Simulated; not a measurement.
# HoMo, r2SCAN +U: a self-consistent calculation at fixed positions

Program: an electronic-structure code (development build), plane waves with its own PAW datasets. The cell is a known structure type with other elements put in, at an estimated volume. It was generated, and needn't be a real material.

## Input

Lengths are in Å, energies in eV and positions fractional. Keys for the starting density, mixing and convergence are left out.

```yaml
crystal:
  lattice:
    - [0.0, 2.75744938, 2.75744938]
    - [2.75744938, 0.0, 2.75744938]
    - [2.75744938, 2.75744938, 0.0]
  atoms:
    - { symbol: Ho, position: [0.0, 0.0, 0.0], spin: 4.0 }
    - { symbol: Mo, position: [0.5, 0.5, 0.5], spin: -2.0 }
kpoints:
  mp_grid: { grid: [6, 6, 6], shift: [0.0, 0.0, 0.0] }
magnetization:
  spin_polarized: true
scf:
  occupations: { method: cold, width: 0.125 }
hamiltonian:
  pseudopotentials: { kind: paw }
  xc: r2scan
  hubbard: { projectors: atomic, sites: [{ species: Mo, l: d, u_eff: 1.43 }] }
basis:
  ecutwfc: 500
```

## Result

- Free energy: -16295.3487 eV per cell, -8147.6744 eV per atom (its zero depends on the PAW datasets)
- Energy extrapolated to zero smearing: -16295.3490 eV per cell
- Valence electrons: 35
- k-points at the start of the run: 112 (the crystal's symmetry wasn't imposed)
- Spin: collinear
- Total spin moment of the cell: about 1.3 μB

Electrons near each atom are the smooth valence density's integral over a sphere (radii in Å: Ho 1.40, Mo 1.40). The spheres may overlap, only waves up to 11 Å⁻¹ are summed, and the values aren't ionic charges. The spin moments are the program's own, from other spheres that don't overlap.

| Atom | Electrons | Spin moment, μB |
|---|---|---|
| Ho 1 | 19.21 | 3.87 |
| Mo 2 | 12.84 | -2.10 |

Eigenvalues of the Hubbard occupation matrices (spin up; spin down):

- Mo 2 4d: 0.27 0.39 0.43 0.43 0.59; 0.89 0.90 0.90 0.91 0.91

Long-wave Fourier components of the smooth valence density, as its integral over the cell times exp(-iG·r), in electrons:

| h k l | d, Å | Re | Im |
|---|---|---|---|
| 1 1 1 | 3.184 | 5.73 | 0.00 |
| 0 0 1 | 3.184 | 5.73 | 0.00 |
| 0 1 0 | 3.184 | 5.73 | 0.00 |
| 1 0 0 | 3.184 | 5.73 | 0.00 |
| 0 1 1 | 2.757 | 19.6 | 0.00 |
| 1 0 1 | 2.757 | 19.7 | 0.00 |
| 1 1 0 | 2.757 | 19.6 | 0.00 |
| 1 1 2 | 1.950 | 13.2 | 0.00 |
| 1 2 1 | 1.950 | 13.1 | 0.00 |
| 1 -1 0 | 1.950 | 13.2 | 0.00 |
| 2 1 1 | 1.950 | 13.2 | 0.00 |
| 0 1 -1 | 1.950 | 13.2 | 0.00 |
| 1 0 -1 | 1.950 | 13.1 | 0.00 |
| 1 2 2 | 1.663 | 4.17 | 0.00 |

This state isn't known to be the ground state. An open f shell has many self-consistent states, and a run often ends in a higher one.
